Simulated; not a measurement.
# Se4Cm2, PBE: a self-consistent calculation at fixed positions

Program: an electronic-structure code (development build), plane waves with its own PAW datasets. The cell matches entry 9008340 of the Crystallography Open Database, at 0.992 times its volume per atom.

## Input

Lengths are in Å, energies in eV and positions fractional. Keys for the starting density, mixing and convergence are left out.

```yaml
crystal:
  lattice:
    - [4.084384, 0.0, 0.0]
    - [0.0, 4.084384, 0.0]
    - [0.0, 0.0, 8.345266]
  atoms:
    - { symbol: Se, position: [0.0, 0.0, 0.0] }
    - { symbol: Se, position: [0.5, 0.5, 0.0] }
    - { symbol: Se, position: [0.5, 0.0, 0.63] }
    - { symbol: Se, position: [0.0, 0.5, 0.37] }
    - { symbol: Cm, position: [0.5, 0.0, 0.27] }
    - { symbol: Cm, position: [0.0, 0.5, 0.73] }
kpoints:
  mp_grid: { grid: [5, 5, 2], shift: [0.5, 0.5, 0.0] }
magnetization:
  spin_polarized: false
scf:
  occupations: { method: fermi_dirac }
  lower_state_search: "off"
hamiltonian:
  pseudopotentials: { kind: paw }
  xc: pbe
basis:
  ecutwfc: 420
```

## Result

- Free energy: -54264.4411 eV per cell, -9044.0735 eV per atom (its zero depends on the PAW datasets)
- Energy extrapolated to zero smearing: -54263.8054 eV per cell
- Valence electrons: 100
- k-points at the start of the run: 12
- Spin: not polarised

Electrons near each atom are the smooth valence density's integral over a sphere (radii in Å: Se 1.40, Cm 1.40). The spheres may overlap, only waves up to 11 Å⁻¹ are summed, and the values aren't ionic charges.

| Atom | Electrons |
|---|---|
| Se 1 | 14.95 |
| Se 2 | 14.95 |
| Se 3 | 15.05 |
| Se 4 | 15.05 |
| Cm 5 | 15.45 |
| Cm 6 | 15.45 |

Long-wave Fourier components of the smooth valence density, as its integral over the cell times exp(-iG·r), in electrons:

| h k l | d, Å | Re | Im |
|---|---|---|---|
| 0 0 1 | 8.345 | 5.37 | 0.00 |
| 0 0 2 | 4.173 | -0.30 | 0.00 |
| 0 1 1 | 3.669 | 0.00 | -4.95 |
| 0 1 -1 | 3.669 | 0.00 | 4.95 |
| 1 0 1 | 3.669 | 0.00 | 4.95 |
| 1 0 -1 | 3.669 | 0.00 | -4.95 |
| 0 1 2 | 2.919 | 0.00 | -16.8 |
| 0 1 -2 | 2.919 | 0.00 | 16.8 |
| 1 0 2 | 2.919 | 0.00 | 16.8 |
| 1 0 -2 | 2.919 | 0.00 | -16.8 |
| 1 1 0 | 2.888 | -18.5 | 0.00 |
| 1 -1 0 | 2.888 | -18.5 | 0.00 |
| 0 0 3 | 2.782 | 42.9 | 0.00 |
| 1 1 1 | 2.729 | 36.5 | 0.00 |

This state isn't known to be the ground state.
